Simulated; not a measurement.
# InAg2Se4, PBE: a self-consistent calculation at fixed positions

Program: an electronic-structure code (development build), plane waves with its own PAW datasets. The cell is a crystal's, with a point defect. It was generated, and needn't be a real material.

## Input

Lengths are in Å, energies in eV and positions fractional. Keys for the starting density, mixing and convergence are left out.

```yaml
crystal:
  lattice:
    - [-0.018128, 5.66214, 7.1e-05]
    - [6.20991, -0.018128, -0.112581]
    - [3.203757, 2.821938, -5.62574]
  atoms:
    - { symbol: In, position: [0.26827, 0.758202, 0.49652] }
    - { symbol: Ag, position: [0.946784, 0.054208, 0.98341] }
    - { symbol: Ag, position: [0.751734, 0.252656, 0.532362] }
    - { symbol: Se, position: [0.332676, 0.355709, 0.769396] }
    - { symbol: Se, position: [0.623315, 0.124118, 0.269787] }
    - { symbol: Se, position: [0.864445, 0.86158, 0.788347] }
    - { symbol: Se, position: [0.157569, 0.648166, 0.21313] }
kpoints:
  mp_grid: { grid: [4, 4, 3], shift: [0.0, 0.0, 0.0] }
magnetization:
  spin_polarized: false
scf:
  occupations: { method: fermi_dirac }
  lower_state_search: "off"
hamiltonian:
  pseudopotentials: { kind: paw }
  xc: pbe
basis:
  ecutwfc: 420
```

## Result

- Free energy: -42654.4028 eV per cell, -6093.4861 eV per atom (its zero depends on the PAW datasets)
- Energy extrapolated to zero smearing: -42654.2936 eV per cell
- Valence electrons: 115
- k-points at the start of the run: 26
- Spin: not polarised

Electrons near each atom are the smooth valence density's integral over a sphere (radii in Å: In 1.40, Ag 1.40, Se 1.40). The spheres may overlap, only waves up to 11 Å⁻¹ are summed, and the values aren't ionic charges.

| Atom | Electrons |
|---|---|
| In 1 | 11.59 |
| Ag 2 | 18.37 |
| Ag 3 | 18.06 |
| Se 4 | 15.14 |
| Se 5 | 15.13 |
| Se 6 | 14.99 |
| Se 7 | 14.82 |

Long-wave Fourier components of the smooth valence density, as its integral over the cell times exp(-iG·r), in electrons:

| h k l | d, Å | Re | Im |
|---|---|---|---|
| 0 0 1 | 5.567 | -3.91 | 4.79 |
| 0 1 1 | 5.510 | 19.0 | 5.14 |
| 0 1 0 | 5.337 | 17.7 | -10.4 |
| 1 0 1 | 5.047 | 16.5 | 2.90 |
| 1 0 0 | 5.047 | 14.2 | 7.75 |
| 1 -1 0 | 4.196 | -12.8 | 12.3 |
| 1 1 1 | 4.170 | -8.57 | 1.18 |
| 1 -1 -1 | 3.392 | 36.9 | -36.0 |
| 1 1 2 | 3.379 | 30.3 | -49.5 |
| 1 -1 1 | 3.311 | 32.9 | 51.9 |
| 1 1 0 | 3.298 | 32.5 | 42.5 |
| 0 1 2 | 3.239 | 10.3 | 1.48 |
| 0 1 -1 | 3.134 | 5.62 | 4.65 |
| 1 0 2 | 3.104 | 9.16 | 10.9 |

This state isn't known to be the ground state.
